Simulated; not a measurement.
# ScBa2OsBr6, a composed functional: a self-consistent calculation at fixed positions

Program: an electronic-structure code (development build), plane waves with its own PAW datasets. The cell is a known structure type with other elements put in, at an estimated volume. It was generated, and needn't be a real material.

## Input

Lengths are in Å, energies in eV and positions fractional. Keys for the starting density, mixing and convergence are left out.

```yaml
crystal:
  lattice:
    - [0.0, 5.200395, 5.200395]
    - [5.200395, 0.0, 5.200395]
    - [5.200395, 5.200395, 0.0]
  atoms:
    - { symbol: Sc, position: [0.5, 0.5, 0.5] }
    - { symbol: Ba, position: [0.25, 0.25, 0.25] }
    - { symbol: Ba, position: [0.75, 0.75, 0.75] }
    - { symbol: Os, position: [0.0, 0.0, 0.0] }
    - { symbol: Br, position: [0.767, 0.233, 0.233] }
    - { symbol: Br, position: [0.233, 0.767, 0.233] }
    - { symbol: Br, position: [0.233, 0.767, 0.767] }
    - { symbol: Br, position: [0.767, 0.233, 0.767] }
    - { symbol: Br, position: [0.233, 0.233, 0.767] }
    - { symbol: Br, position: [0.767, 0.767, 0.233] }
kpoints:
  mp_grid: { grid: [3, 3, 3], shift: [0.0, 0.0, 0.0] }
magnetization:
  spin_polarized: false
scf:
  occupations: { method: fermi_dirac }
  lower_state_search: "off"
hamiltonian:
  pseudopotentials: { kind: paw }
  xc: { exchange: { rpbe: 0.44, pbe: 0.56 }, correlation: pbe }
basis:
  ecutwfc: 420
```

## Result

- Free energy: -42159.1594 eV per cell, -4215.9159 eV per atom (its zero depends on the PAW datasets)
- Energy extrapolated to zero smearing: -42159.0073 eV per cell
- Valence electrons: 89
- k-points at the start of the run: 4
- Spin: not polarised

Electrons near each atom are the smooth valence density's integral over a sphere (radii in Å: Sc 1.40, Ba 1.40, Os 1.40, Br 1.40). The spheres may overlap, only waves up to 11 Å⁻¹ are summed, and the values aren't ionic charges.

| Atom | Electrons |
|---|---|
| Sc 1 | 9.56 |
| Ba 2 | 7.30 |
| Ba 3 | 7.30 |
| Os 4 | 15.35 |
| Br 5 | 6.27 |
| Br 6 | 6.27 |
| Br 7 | 6.27 |
| Br 8 | 6.27 |
| Br 9 | 6.27 |
| Br 10 | 6.27 |

Long-wave Fourier components of the smooth valence density, as its integral over the cell times exp(-iG·r), in electrons:

| h k l | d, Å | Re | Im |
|---|---|---|---|
| 0 1 0 | 6.005 | 8.10 | 0.00 |
| 1 0 0 | 6.005 | 8.10 | 0.00 |
| 1 1 1 | 6.005 | 8.10 | 0.00 |
| 0 0 1 | 6.005 | 8.10 | 0.00 |
| 0 1 1 | 5.200 | 19.7 | 0.00 |
| 1 0 1 | 5.200 | 19.7 | 0.00 |
| 1 1 0 | 5.200 | 19.7 | 0.00 |
| 1 -1 0 | 3.677 | 20.0 | 0.00 |
| 1 2 1 | 3.677 | 20.0 | 0.00 |
| 2 1 1 | 3.677 | 20.0 | 0.00 |
| 0 1 -1 | 3.677 | 20.0 | 0.00 |
| 1 0 -1 | 3.677 | 20.0 | 0.00 |
| 1 1 2 | 3.677 | 20.0 | 0.00 |
| 0 2 1 | 3.136 | 2.44 | 0.00 |

This state isn't known to be the ground state.
